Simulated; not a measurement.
# CrO3Br, ωPBEh: a self-consistent calculation at fixed positions

Program: an electronic-structure code (development build), plane waves with its own PAW datasets. The cell is a known structure type with other elements put in, at an estimated volume. It was generated, and needn't be a real material.

## Input

Lengths are in Å, energies in eV and positions fractional. Keys for the starting density, mixing and convergence are left out.

```yaml
crystal:
  lattice:
    - [3.912973, 0.0, 0.0]
    - [0.0, 3.912973, 0.0]
    - [0.0, 0.0, 3.912973]
  atoms:
    - { symbol: Cr, position: [0.5, 0.5, 0.5] }
    - { symbol: O, position: [0.5, 0.5, 0.0] }
    - { symbol: O, position: [0.0, 0.5, 0.5] }
    - { symbol: O, position: [0.5, 0.0, 0.5] }
    - { symbol: Br, position: [0.0, 0.0, 0.0] }
kpoints:
  mp_grid: { grid: [3, 3, 3], shift: [0, 0, 0] }
magnetization:
  spin_polarized: false
scf:
  occupations: { method: fermi_dirac }
hamiltonian:
  pseudopotentials: { kind: paw }
  xc: wpbeh
basis:
  ecutwfc: 420
```

## Result

The hybrid ran on the mesh above. Its free energy and density were then corrected to a 5×5×5 mesh, by adding the change that a PBE run showed between the two meshes.

- Free energy: -7856.3794 eV per cell, -1571.2759 eV per atom (its zero depends on the PAW datasets)
- Valence electrons: 39
- k-points at the start of the run: 4
- Spin: not polarised

Electrons near each atom are the smooth valence density's integral over a sphere (radii in Å: Cr 1.40, O 0.95, Br 1.40). The spheres may overlap, only waves up to 11 Å⁻¹ are summed, and the values aren't ionic charges.

| Atom | Electrons |
|---|---|
| Cr 1 | 14.08 |
| O 2 | 5.52 |
| O 3 | 5.52 |
| O 4 | 5.52 |
| Br 5 | 5.70 |

Long-wave Fourier components of the smooth valence density, as its integral over the cell times exp(-iG·r), in electrons:

| h k l | d, Å | Re | Im |
|---|---|---|---|
| 0 0 1 | 3.913 | -11.5 | 0.00 |
| 0 1 0 | 3.913 | -11.5 | 0.00 |
| 1 0 0 | 3.913 | -11.5 | 0.00 |
| 0 1 1 | 2.767 | 6.77 | 0.00 |
| 0 1 -1 | 2.767 | 6.77 | 0.00 |
| 1 0 1 | 2.767 | 6.77 | 0.00 |
| 1 0 -1 | 2.767 | 6.77 | 0.00 |
| 1 1 0 | 2.767 | 6.77 | 0.00 |
| 1 -1 0 | 2.767 | 6.77 | 0.00 |
| 1 1 1 | 2.259 | 4.27 | 0.00 |
| 1 1 -1 | 2.259 | 4.27 | 0.00 |
| 1 -1 1 | 2.259 | 4.27 | 0.00 |
| 1 -1 -1 | 2.259 | 4.27 | 0.00 |
| 0 0 2 | 1.956 | 15.6 | 0.00 |

This state isn't known to be the ground state.
